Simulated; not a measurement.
# Bi2Se2, LC-ωPBE: a self-consistent calculation at fixed positions

Program: an electronic-structure code (development build), plane waves with its own PAW datasets. The cell is a crystal's, with a point defect. It was generated, and needn't be a real material.

## Input

Lengths are in Å, energies in eV and positions fractional. Keys for the starting density, mixing and convergence are left out.

```yaml
crystal:
  lattice:
    - [4.23475, -0.117126, 0.048193]
    - [-2.218809, 3.535462, 0.058371]
    - [-2.03929, 1.438628, 9.310183]
  atoms:
    - { symbol: Bi, position: [0.422875, 0.667028, 0.180502] }
    - { symbol: Bi, position: [0.578848, 0.396137, 0.798022] }
    - { symbol: Se, position: [0.169232, 0.785371, 0.586416] }
    - { symbol: Se, position: [0.780808, 0.211819, 0.338228] }
kpoints:
  mp_grid: { grid: [3, 4, 1], shift: [0, 0, 0] }
magnetization:
  spin_polarized: false
scf:
  occupations: { method: fermi_dirac, width: 0.0764 }
hamiltonian:
  pseudopotentials: { kind: paw }
  xc: lc_wpbe
basis:
  ecutwfc: 420
```

## Result

The hybrid ran on the mesh above. Its free energy and density were then corrected to a 5×5×2 mesh, by adding the change that a PBE run showed between the two meshes.

- Free energy: -35708.2710 eV per cell, -8927.0678 eV per atom (its zero depends on the PAW datasets)
- Valence electrons: 62
- k-points at the start of the run: 7
- Spin: not polarised

Electrons near each atom are the smooth valence density's integral over a sphere (radii in Å: Bi 1.40, Se 1.40). The spheres may overlap, only waves up to 11 Å⁻¹ are summed, and the values aren't ionic charges.

| Atom | Electrons |
|---|---|
| Bi 1 | 12.68 |
| Bi 2 | 12.48 |
| Se 3 | 14.77 |
| Se 4 | 14.94 |

Long-wave Fourier components of the smooth valence density, as its integral over the cell times exp(-iG·r), in electrons:

| h k l | d, Å | Re | Im |
|---|---|---|---|
| 0 0 1 | 9.297 | -11.2 | -4.35 |
| 0 0 2 | 4.648 | -15.8 | -2.14 |
| 1 -1 -1 | 3.676 | -10.4 | -2.33 |
| 1 -1 0 | 3.579 | -15.7 | -2.10 |
| 1 0 0 | 3.514 | -7.92 | 1.35 |
| 0 1 0 | 3.423 | -6.04 | 2.40 |
| 0 1 1 | 3.406 | -11.2 | -5.72 |
| 1 0 -1 | 3.378 | -18.9 | 1.44 |
| 1 -1 -2 | 3.278 | -2.22 | -4.85 |
| 1 0 1 | 3.203 | -3.84 | 2.90 |
| 0 0 3 | 3.099 | -2.37 | 7.32 |
| 1 -1 1 | 3.082 | 35.4 | 12.2 |
| 0 1 -1 | 3.048 | -3.15 | 1.32 |
| 0 1 2 | 3.012 | 34.4 | 9.01 |

This state isn't known to be the ground state.
